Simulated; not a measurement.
# DyMg, ωPBEh: a self-consistent calculation at fixed positions

Program: an electronic-structure code (development build), plane waves with its own PAW datasets. The cell is a known structure type with other elements put in, at an estimated volume. It was generated, and needn't be a real material.

## Input

Lengths are in Å, energies in eV and positions fractional. Keys for the starting density, mixing and convergence are left out.

```yaml
crystal:
  lattice:
    - [0.0, 2.850458, 2.850458]
    - [2.850458, 0.0, 2.850458]
    - [2.850458, 2.850458, 0.0]
  atoms:
    - { symbol: Dy, position: [0.0, 0.0, 0.0] }
    - { symbol: Mg, position: [0.5, 0.5, 0.5] }
kpoints:
  mp_grid: { grid: [3, 3, 3], shift: [0, 0, 0] }
magnetization:
  spin_polarized: false
scf:
  occupations: { method: fermi_dirac }
hamiltonian:
  pseudopotentials: { kind: paw }
  xc: wpbeh
basis:
  ecutwfc: 420
```

## Result

The hybrid ran on the mesh above. Its free energy and density were then corrected to a 6×6×6 mesh, by adding the change that a PBE run showed between the two meshes.

- Free energy: -12515.8338 eV per cell, -6257.9169 eV per atom (its zero depends on the PAW datasets)
- Valence electrons: 30
- Spin: not polarised

Electrons near each atom are the smooth valence density's integral over a sphere (radii in Å: Dy 1.40, Mg 1.40). The spheres may overlap, only waves up to 11 Å⁻¹ are summed, and the values aren't ionic charges.

| Atom | Electrons |
|---|---|
| Dy 1 | 17.98 |
| Mg 2 | 9.18 |

Long-wave Fourier components of the smooth valence density, as the integral over the cell of the density times exp(-iG·r), in electrons:

| h k l | d, Å | Re | Im |
|---|---|---|---|
| 0 0 1 | 3.291 | 6.10 | 0.00 |
| 0 1 0 | 3.291 | 6.08 | 0.00 |
| 1 0 0 | 3.291 | 6.10 | 0.00 |
| 1 1 1 | 3.291 | 6.08 | 0.00 |
| 0 1 1 | 2.850 | 19.0 | 0.00 |
| 1 0 1 | 2.850 | 19.0 | 0.00 |
| 1 1 0 | 2.850 | 19.0 | 0.00 |
| 0 1 -1 | 2.016 | 14.6 | 0.00 |
| 1 0 -1 | 2.016 | 14.6 | 0.00 |
| 1 1 2 | 2.016 | 14.6 | 0.00 |
| 1 -1 0 | 2.016 | 14.6 | 0.00 |
| 1 2 1 | 2.016 | 14.7 | 0.00 |
| 2 1 1 | 2.016 | 14.6 | 0.00 |
| 0 1 2 | 1.719 | 1.92 | 0.00 |

A later search on this cell and these settings reached a lower state, so the state above isn't the ground state. Spin polarisation was switched off, and a magnetic state may lie much lower.
